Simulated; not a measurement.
# Ca2H2Ge2, PBE: a self-consistent calculation at fixed positions

Program: an electronic-structure code (development build), plane waves with its own PAW datasets. The cell is a known structure type with other elements put in, then strained and with its atoms displaced. It was generated, and needn't be a real material.

## Input

Lengths are in Å, energies in eV and positions fractional. Keys for the starting density, mixing and convergence are left out.

```yaml
crystal:
  lattice:
    - [3.601459, 0.03014, 0.012168]
    - [0.03014, 3.644231, 0.048515]
    - [0.024952, 0.099482, 7.261592]
  atoms:
    - { symbol: Ca, position: [0.995795, 0.509096, 0.17203] }
    - { symbol: Ca, position: [0.528798, 0.006071, 0.81699] }
    - { symbol: H, position: [0.997383, 0.98874, 0.017999] }
    - { symbol: H, position: [0.445838, 0.449322, 0.971461] }
    - { symbol: Ge, position: [0.973685, 0.536326, 0.646578] }
    - { symbol: Ge, position: [0.452842, 0.069556, 0.357345] }
kpoints:
  mp_grid: { grid: [5, 5, 3], shift: [0.5, 0.5, 0.0] }
magnetization:
  spin_polarized: false
scf:
  occupations: { method: methfessel_paxton, width: 0.0215 }
  lower_state_search: "off"
hamiltonian:
  pseudopotentials: { kind: paw }
  xc: pbe
basis:
  ecutwfc: 420
```

## Result

- Free energy: -12255.2955 eV per cell, -2042.5493 eV per atom (its zero depends on the PAW datasets)
- Energy extrapolated to zero smearing: -12255.2955 eV per cell
- Valence electrons: 50
- k-points at the start of the run: 38
- Spin: not polarised

Electrons near each atom are the smooth valence density's integral over a sphere (radii in Å: Ca 1.40, H 0.66, Ge 1.40). The spheres may overlap, only waves up to 11 Å⁻¹ are summed, and the values aren't ionic charges.

| Atom | Electrons |
|---|---|
| Ca 1 | 8.70 |
| Ca 2 | 8.72 |
| H 3 | 0.68 |
| H 4 | 0.68 |
| Ge 5 | 12.70 |
| Ge 6 | 12.69 |

Long-wave Fourier components of the smooth valence density, as its integral over the cell times exp(-iG·r), in electrons:

| h k l | d, Å | Re | Im |
|---|---|---|---|
| 0 0 1 | 7.260 | -6.27 | 0.53 |
| 0 1 0 | 3.643 | -0.67 | -2.21 |
| 0 0 2 | 3.630 | -11.6 | -0.31 |
| 1 0 0 | 3.601 | 0.47 | -0.29 |
| 0 1 1 | 3.292 | -4.73 | -3.18 |
| 1 0 1 | 3.234 | -3.96 | 5.57 |
| 0 1 -1 | 3.221 | 4.50 | 5.48 |
| 1 0 -1 | 3.218 | 4.90 | -3.42 |
| 0 1 2 | 2.607 | 6.10 | 23.6 |
| 1 1 0 | 2.582 | -25.8 | 3.48 |
| 1 0 2 | 2.565 | 3.51 | -25.1 |
| 1 0 -2 | 2.548 | -3.36 | 23.7 |
| 1 -1 0 | 2.540 | -22.5 | -8.88 |
| 0 1 -2 | 2.537 | -5.85 | -22.9 |

This state isn't known to be the ground state.
